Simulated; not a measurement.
# Nd2Fe2O2As2, a composed functional +U: a self-consistent calculation at fixed positions

Program: an electronic-structure code (development build), plane waves with its own PAW datasets. The cell is a known structure type with other elements put in, at an estimated volume. It was generated, and needn't be a real material.

## Input

Lengths are in Å, energies in eV and positions fractional. Keys for the starting density, mixing and convergence are left out.

```yaml
crystal:
  lattice:
    - [3.924455, 0.0, 0.0]
    - [0.0, 3.924455, 0.0]
    - [0.0, 0.0, 8.464415]
  atoms:
    - { symbol: Nd, position: [0.25, 0.25, 0.1399] }
    - { symbol: Nd, position: [0.75, 0.75, 0.8601] }
    - { symbol: Fe, position: [0.75, 0.25, 0.5] }
    - { symbol: Fe, position: [0.25, 0.75, 0.5] }
    - { symbol: O, position: [0.75, 0.25, 0.0] }
    - { symbol: O, position: [0.25, 0.75, 0.0] }
    - { symbol: As, position: [0.25, 0.25, 0.6565] }
    - { symbol: As, position: [0.75, 0.75, 0.3435] }
kpoints:
  mp_grid: { grid: [5, 5, 2], shift: [0.0, 0.0, 0.5] }
magnetization:
  spin_polarized: false
scf:
  occupations: { method: fermi_dirac }
hamiltonian:
  pseudopotentials: { kind: paw }
  xc: { exchange: r2scan, correlation: pbe }
  hubbard:
    projectors: all-electron-ortho-atomic
    sites: [{ species: As, l: p, u_eff: 4.64 }]
basis:
  ecutwfc: 500
```

## Result

- Free energy: -34521.5647 eV per cell, -4315.1956 eV per atom (its zero depends on the PAW datasets)
- Energy extrapolated to zero smearing: -34521.1850 eV per cell
- Valence electrons: 102
- k-points at the start of the run: 25 (the crystal's symmetry wasn't imposed)
- Spin: not polarised

Electrons near each atom are the smooth valence density's integral over a sphere (radii in Å: Nd 1.40, Fe 1.40, O 0.95, As 1.40). The spheres may overlap, only waves up to 11 Å⁻¹ are summed, and the values aren't ionic charges.

| Atom | Electrons |
|---|---|
| Nd 1 | 11.57 |
| Nd 2 | 11.57 |
| Fe 3 | 15.91 |
| Fe 4 | 15.91 |
| O 5 | 5.78 |
| O 6 | 5.78 |
| As 7 | 14.52 |
| As 8 | 14.52 |

Eigenvalues of the Hubbard occupation matrices (for one spin):

- As 7 4p: 0.65 0.65 0.66
- As 8 4p: 0.65 0.65 0.66

Long-wave Fourier components of the smooth valence density, as its integral over the cell times exp(-iG·r), in electrons:

| h k l | d, Å | Re | Im |
|---|---|---|---|
| 0 0 1 | 8.464 | -18.7 | 0.00 |
| 0 0 2 | 4.232 | 24.5 | 0.00 |
| 0 1 1 | 3.560 | 6.55 | 0.00 |
| 0 1 -1 | 3.560 | -6.52 | 0.00 |
| 1 0 1 | 3.560 | 6.52 | 0.00 |
| 1 0 -1 | 3.560 | -6.55 | 0.00 |
| 0 1 2 | 2.878 | -30.2 | 0.00 |
| 0 1 -2 | 2.878 | 30.2 | 0.00 |
| 1 0 2 | 2.878 | -30.2 | 0.00 |
| 1 0 -2 | 2.878 | 30.2 | 0.00 |
| 0 0 3 | 2.821 | -4.84 | 0.00 |
| 1 1 0 | 2.775 | -0.42 | 0.00 |
| 1 -1 0 | 2.775 | 0.42 | 0.00 |
| 1 1 1 | 2.637 | -9.56 | 0.00 |

This state isn't known to be the ground state.
